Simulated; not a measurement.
# Cu6Se6, a composed functional +U: a self-consistent calculation at fixed positions

Program: an electronic-structure code (development build), plane waves with its own PAW datasets. The cell matches entry 9000063 of the Crystallography Open Database, at 0.998 times its volume per atom.

## Input

Lengths are in Å, energies in eV and positions fractional. Keys for the starting density, mixing and convergence are left out.

```yaml
crystal:
  lattice:
    - [3.93533668, 0.0, 0.0]
    - [-1.96766834, 3.4081035, 0.0]
    - [0.0, 0.0, 17.2383336]
  atoms:
    - { symbol: Cu, position: [0.33333, 0.66667, 0.75] }
    - { symbol: Cu, position: [0.66666, 0.33333, 0.25] }
    - { symbol: Cu, position: [0.33333, 0.66667, 0.107] }
    - { symbol: Cu, position: [0.66666, 0.33333, 0.607] }
    - { symbol: Cu, position: [0.33333, 0.66667, 0.393] }
    - { symbol: Cu, position: [0.66667, 0.33334, 0.893] }
    - { symbol: Se, position: [0.33333, 0.66667, 0.25] }
    - { symbol: Se, position: [0.66666, 0.33333, 0.75] }
    - { symbol: Se, position: [0.0, 0.0, 0.066] }
    - { symbol: Se, position: [0.0, 0.0, 0.566] }
    - { symbol: Se, position: [0.0, 0.0, 0.434] }
    - { symbol: Se, position: [0.0, 0.0, 0.934] }
kpoints:
  mp_grid: { grid: [5, 5, 1], shift: [0.0, 0.0, 0.0] }
magnetization:
  spin_polarized: false
scf:
  occupations: { method: fermi_dirac }
  lower_state_search: "off"
hamiltonian:
  pseudopotentials: { kind: paw }
  xc:
    exchange: { pbe: { weight: 1.0, kappa: 0.555, mu: 0.2739 } }
    correlation: pbe
  hubbard:
    projectors: all-electron-ortho-atomic
    sites: [{ species: Cu, l: d, u_eff: 3.14 }]
basis:
  ecutwfc: 420
```

## Result

- Free energy: -72780.1071 eV per cell, -6065.0089 eV per atom (its zero depends on the PAW datasets)
- Energy extrapolated to zero smearing: -72780.0641 eV per cell
- Valence electrons: 210
- k-points at the start of the run: 5
- Spin: not polarised

Electrons near each atom are the smooth valence density's integral over a sphere (radii in Å: Cu 1.40, Se 1.40). The spheres may overlap, only waves up to 11 Å⁻¹ are summed, and the values aren't ionic charges.

| Atom | Electrons |
|---|---|
| Cu 1 | 18.73 |
| Cu 2 | 18.73 |
| Cu 3 | 18.65 |
| Cu 4 | 18.65 |
| Cu 5 | 18.65 |
| Cu 6 | 18.65 |
| Se 7 | 15.31 |
| Se 8 | 15.31 |
| Se 9 | 15.17 |
| Se 10 | 15.17 |
| Se 11 | 15.17 |
| Se 12 | 15.17 |

Eigenvalues of the Hubbard occupation matrices (for one spin):

- Cu 1 3d: 0.96 0.96 0.98 1.00 1.00
- Cu 2 3d: 0.96 0.96 0.98 1.00 1.00
- Cu 3 3d: 0.97 0.97 0.98 0.99 0.99
- Cu 4 3d: 0.97 0.97 0.98 0.99 0.99
- Cu 5 3d: 0.97 0.97 0.98 0.99 0.99
- Cu 6 3d: 0.97 0.97 0.98 0.99 0.99

Long-wave Fourier components of the smooth valence density, as its integral over the cell times exp(-iG·r), in electrons:

| h k l | d, Å | Re | Im |
|---|---|---|---|
| 0 0 2 | 8.619 | -9.64 | 0.00 |
| 0 0 4 | 4.310 | -4.89 | 0.00 |
| 1 0 0 | 3.408 | -11.3 | 0.00 |
| 1 -1 0 | 3.408 | -11.3 | 0.00 |
| 0 1 0 | 3.408 | -11.3 | 0.00 |
| 1 0 1 | 3.343 | -26.6 | 0.00 |
| 1 0 -1 | 3.343 | 26.6 | 0.00 |
| 0 1 1 | 3.343 | 26.6 | 0.00 |
| 0 1 -1 | 3.343 | -26.6 | 0.00 |
| 1 -1 1 | 3.343 | 26.6 | 0.00 |
| 1 -1 -1 | 3.343 | -26.6 | 0.00 |
| 1 0 2 | 3.169 | 49.7 | 0.00 |
| 1 0 -2 | 3.169 | 49.7 | 0.00 |
| 0 1 2 | 3.169 | 49.7 | 0.00 |

This state isn't known to be the ground state.
